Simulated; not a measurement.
# Cu4La2, PBEsol: a self-consistent calculation at fixed positions

Program: an electronic-structure code (development build), plane waves with its own PAW datasets. The cell is a known structure type with other elements put in, at an estimated volume. It was generated, and needn't be a real material.

## Input

Lengths are in Å, energies in eV and positions fractional. Keys for the starting density, mixing and convergence are left out.

```yaml
crystal:
  lattice:
    - [-2.244754, 3.572351, 3.820643]
    - [4.489508, 0.0, 0.0]
    - [2.244754, 3.572351, -3.820643]
  atoms:
    - { symbol: Cu, position: [0.2158, 0.1648, 0.8862] }
    - { symbol: Cu, position: [0.6138, 0.1648, 0.2842] }
    - { symbol: Cu, position: [0.7842, 0.8352, 0.1138] }
    - { symbol: Cu, position: [0.3862, 0.8352, 0.7158] }
    - { symbol: La, position: [0.7877, 0.5377, 0.7123] }
    - { symbol: La, position: [0.2123, 0.4623, 0.2877] }
kpoints:
  mp_grid: { grid: [4, 5, 4], shift: [0.5, 0.0, 0.5] }
magnetization:
  spin_polarized: false
scf:
  occupations: { method: gaussian, width: 0.2414 }
  lower_state_search: "off"
hamiltonian:
  pseudopotentials: { kind: paw }
  xc: pbesol
basis:
  ecutwfc: 420
```

## Result

- Free energy: -38678.5196 eV per cell, -6446.4199 eV per atom (its zero depends on the PAW datasets)
- Energy extrapolated to zero smearing: -38678.4466 eV per cell
- Valence electrons: 98
- k-points at the start of the run: 26
- Spin: not polarised

Electrons near each atom are the smooth valence density's integral over a sphere (radii in Å: Cu 1.40, La 1.40). The spheres may overlap, only waves up to 11 Å⁻¹ are summed, and the values aren't ionic charges.

| Atom | Electrons |
|---|---|
| Cu 1 | 18.48 |
| Cu 2 | 18.48 |
| Cu 3 | 18.48 |
| Cu 4 | 18.48 |
| La 5 | 8.25 |
| La 6 | 8.25 |

Long-wave Fourier components of the smooth valence density, as the integral over the cell of the density times exp(-iG·r), in electrons:

| h k l | d, Å | Re | Im |
|---|---|---|---|
| 0 0 1 | 5.219 | 15.2 | 0.00 |
| 1 0 0 | 5.219 | -15.2 | 0.00 |
| 0 1 0 | 3.871 | 21.7 | 0.00 |
| 1 -1 -1 | 3.871 | 21.7 | 0.00 |
| 1 0 -1 | 3.821 | -20.6 | 0.00 |
| 1 0 1 | 3.572 | 39.8 | 0.00 |
| 1 1 0 | 2.695 | -18.2 | 0.00 |
| 1 -1 -2 | 2.695 | 18.2 | 0.00 |
| 0 1 -1 | 2.695 | 18.2 | 0.00 |
| 2 -1 -1 | 2.695 | -18.2 | 0.00 |
| 0 1 2 | 2.625 | 28.3 | 0.00 |
| 1 1 1 | 2.625 | 28.3 | 0.00 |
| 2 -1 0 | 2.625 | 28.3 | 0.00 |
| 1 -1 1 | 2.625 | 28.3 | 0.00 |

This state isn't known to be the ground state.
